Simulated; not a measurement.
# Ti2Se4, r2SCAN: a self-consistent calculation at fixed positions

Program: an electronic-structure code (development build), plane waves with its own PAW datasets. The cell is a crystal's, with a point defect. It was generated, and needn't be a real material.

## Input

Lengths are in Å, energies in eV and positions fractional. Keys for the starting density, mixing and convergence are left out.

```yaml
crystal:
  lattice:
    - [5.319012, 3.104802, 0.029469]
    - [-1.788676, 3.131946, 0.019686]
    - [3.562113, 0.02963, 6.211642]
  atoms:
    - { symbol: Ti, position: [0.03998, 0.621102, 0.242401] }
    - { symbol: Se, position: [0.539014, 0.129707, 0.251747] }
    - { symbol: Se, position: [0.460603, 0.872053, 0.750052] }
    - { symbol: Se, position: [0.962709, 0.373949, 0.741333] }
    - { symbol: Ti, position: [0.996375, 0.997857, 0.998005] }
    - { symbol: Se, position: [0.509847, 0.480401, 0.995242] }
kpoints:
  mp_grid: { grid: [4, 5, 3], shift: [0.5, 0.5, 0.0] }
magnetization:
  spin_polarized: false
scf:
  occupations: { method: cold, width: 0.0917 }
  lower_state_search: "off"
hamiltonian:
  pseudopotentials: { kind: paw }
  xc: r2scan
total_charge: -1
basis:
  ecutwfc: 500
```

## Result

- Free energy: -26910.3871 eV per cell, -4485.0645 eV per atom (its zero depends on the PAW datasets)
- Energy extrapolated to zero smearing: -26910.3849 eV per cell
- Valence electrons: 89
- k-points at the start of the run: 30
- Spin: not polarised

Electrons near each atom are the smooth valence density's integral over a sphere (radii in Å: Ti 1.40, Se 1.40). The spheres may overlap, only waves up to 11 Å⁻¹ are summed, and the values aren't ionic charges.

| Atom | Electrons |
|---|---|
| Ti 1 | 10.82 |
| Se 2 | 15.10 |
| Se 3 | 15.10 |
| Se 4 | 15.18 |
| Ti 5 | 11.12 |
| Se 6 | 15.21 |

Long-wave Fourier components of the smooth valence density, as its integral over the cell times exp(-iG·r), in electrons:

| h k l | d, Å | Re | Im |
|---|---|---|---|
| 0 0 1 | 6.206 | 24.4 | 4.64 |
| 1 0 1 | 5.537 | -2.81 | 4.41 |
| 1 0 0 | 5.496 | -7.58 | 1.76 |
| 0 1 0 | 3.473 | -1.39 | -4.48 |
| 0 1 -1 | 3.453 | -0.34 | 2.31 |
| 1 0 2 | 3.449 | -0.07 | -2.87 |
| 1 0 -1 | 3.420 | -4.45 | -2.84 |
| 1 1 0 | 3.125 | -2.17 | -2.29 |
| 0 0 2 | 3.103 | -22.3 | -1.26 |
| 1 -1 1 | 3.099 | -2.66 | -5.04 |
| 2 0 1 | 3.079 | -0.97 | 2.32 |
| 1 1 1 | 2.807 | 50.1 | 0.10 |
| 1 -1 0 | 2.778 | -15.3 | 0.36 |
| 1 1 -1 | 2.775 | -15.4 | 3.12 |

This state isn't known to be the ground state.
